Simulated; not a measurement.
# Pb8Mg8Ba4, r2SCAN: a self-consistent calculation at fixed positions

Program: an electronic-structure code (development build), plane waves with its own PAW datasets. The cell is strained, with displaced atoms. It was generated, and needn't be a real material.

## Input

Lengths are in Å, energies in eV and positions fractional. Keys for the starting density, mixing and convergence are left out.

```yaml
crystal:
  lattice:
    - [9.980734, -0.067986, 0.024451]
    - [-0.033993, 4.978639, 0.020562]
    - [5.019978, 0.015809, 12.145244]
  atoms:
    - { symbol: Pb, position: [0.071646, 0.483112, 0.864828] }
    - { symbol: Pb, position: [0.561243, 0.517459, 0.867088] }
    - { symbol: Pb, position: [0.190444, 0.005226, 0.129617] }
    - { symbol: Pb, position: [0.68231, 0.004835, 0.125455] }
    - { symbol: Mg, position: [0.994052, 0.998293, 0.002436] }
    - { symbol: Mg, position: [0.493871, 0.008171, 0.005526] }
    - { symbol: Mg, position: [0.252626, 0.510098, 0.991962] }
    - { symbol: Mg, position: [0.75321, 0.482239, 0.001348] }
    - { symbol: Mg, position: [0.197061, 0.496181, 0.633583] }
    - { symbol: Mg, position: [0.679775, 0.497416, 0.635197] }
    - { symbol: Mg, position: [0.06569, 0.985336, 0.363105] }
    - { symbol: Mg, position: [0.563109, 0.991706, 0.369882] }
    - { symbol: Ba, position: [0.37451, 0.512176, 0.258951] }
    - { symbol: Ba, position: [0.868754, 0.515057, 0.25203] }
    - { symbol: Ba, position: [0.380611, 0.996372, 0.753165] }
    - { symbol: Ba, position: [0.876416, 0.003659, 0.742513] }
    - { symbol: Pb, position: [0.248178, 0.009139, 0.502332] }
    - { symbol: Pb, position: [0.75065, 0.019882, 0.497625] }
    - { symbol: Pb, position: [0.001101, 0.515214, 0.493368] }
    - { symbol: Pb, position: [0.501578, 0.48842, 0.491618] }
kpoints:
  mp_grid: { grid: [2, 4, 2], shift: [0.0, 0.0, 0.5] }
magnetization:
  spin_polarized: false
scf:
  occupations: { method: fermi_dirac }
  lower_state_search: "off"
hamiltonian:
  pseudopotentials: { kind: paw }
  xc: r2scan
basis:
  ecutwfc: 500
```

## Result

- Free energy: -134645.9651 eV per cell, -6732.2983 eV per atom (its zero depends on the PAW datasets)
- Energy extrapolated to zero smearing: -134645.8862 eV per cell
- Valence electrons: 232
- k-points at the start of the run: 8
- Spin: not polarised

Electrons near each atom are the smooth valence density's integral over a sphere (radii in Å: Pb 1.40, Mg 1.40, Ba 1.40). The spheres may overlap, only waves up to 11 Å⁻¹ are summed, and the values aren't ionic charges.

| Atom | Electrons |
|---|---|
| Pb 1 | 12.22 |
| Pb 2 | 12.23 |
| Pb 3 | 12.22 |
| Pb 4 | 12.24 |
| Mg 5 | 8.84 |
| Mg 6 | 8.87 |
| Mg 7 | 8.87 |
| Mg 8 | 8.84 |
| Mg 9 | 8.93 |
| Mg 10 | 8.92 |
| Mg 11 | 8.94 |
| Mg 12 | 8.94 |
| Ba 13 | 7.34 |
| Ba 14 | 7.33 |
| Ba 15 | 7.34 |
| Ba 16 | 7.33 |
| Pb 17 | 12.14 |
| Pb 18 | 12.13 |
| Pb 19 | 12.13 |
| Pb 20 | 12.15 |

Long-wave Fourier components of the smooth valence density, as its integral over the cell times exp(-iG·r), in electrons:

| h k l | d, Å | Re | Im |
|---|---|---|---|
| 0 0 1 | 12.133 | -5.02 | -0.52 |
| 1 0 1 | 9.246 | 0.98 | -0.67 |
| 1 0 0 | 9.214 | -2.13 | -1.16 |
| 1 0 2 | 6.299 | 1.25 | 0.58 |
| 1 0 -1 | 6.269 | -1.39 | 0.10 |
| 0 0 2 | 6.066 | 46.1 | 2.59 |
| 2 0 1 | 4.990 | -0.13 | -0.38 |
| 0 1 0 | 4.978 | 0.16 | -1.17 |
| 2 0 2 | 4.623 | -0.61 | 35.1 |
| 0 1 1 | 4.619 | 2.60 | -31.9 |
| 2 0 0 | 4.607 | -0.92 | -29.4 |
| 0 1 -1 | 4.592 | -0.62 | 31.7 |
| 1 -1 0 | 4.409 | -0.61 | 0.22 |
| 1 -1 1 | 4.401 | -4.77 | 3.72 |

This state isn't known to be the ground state.
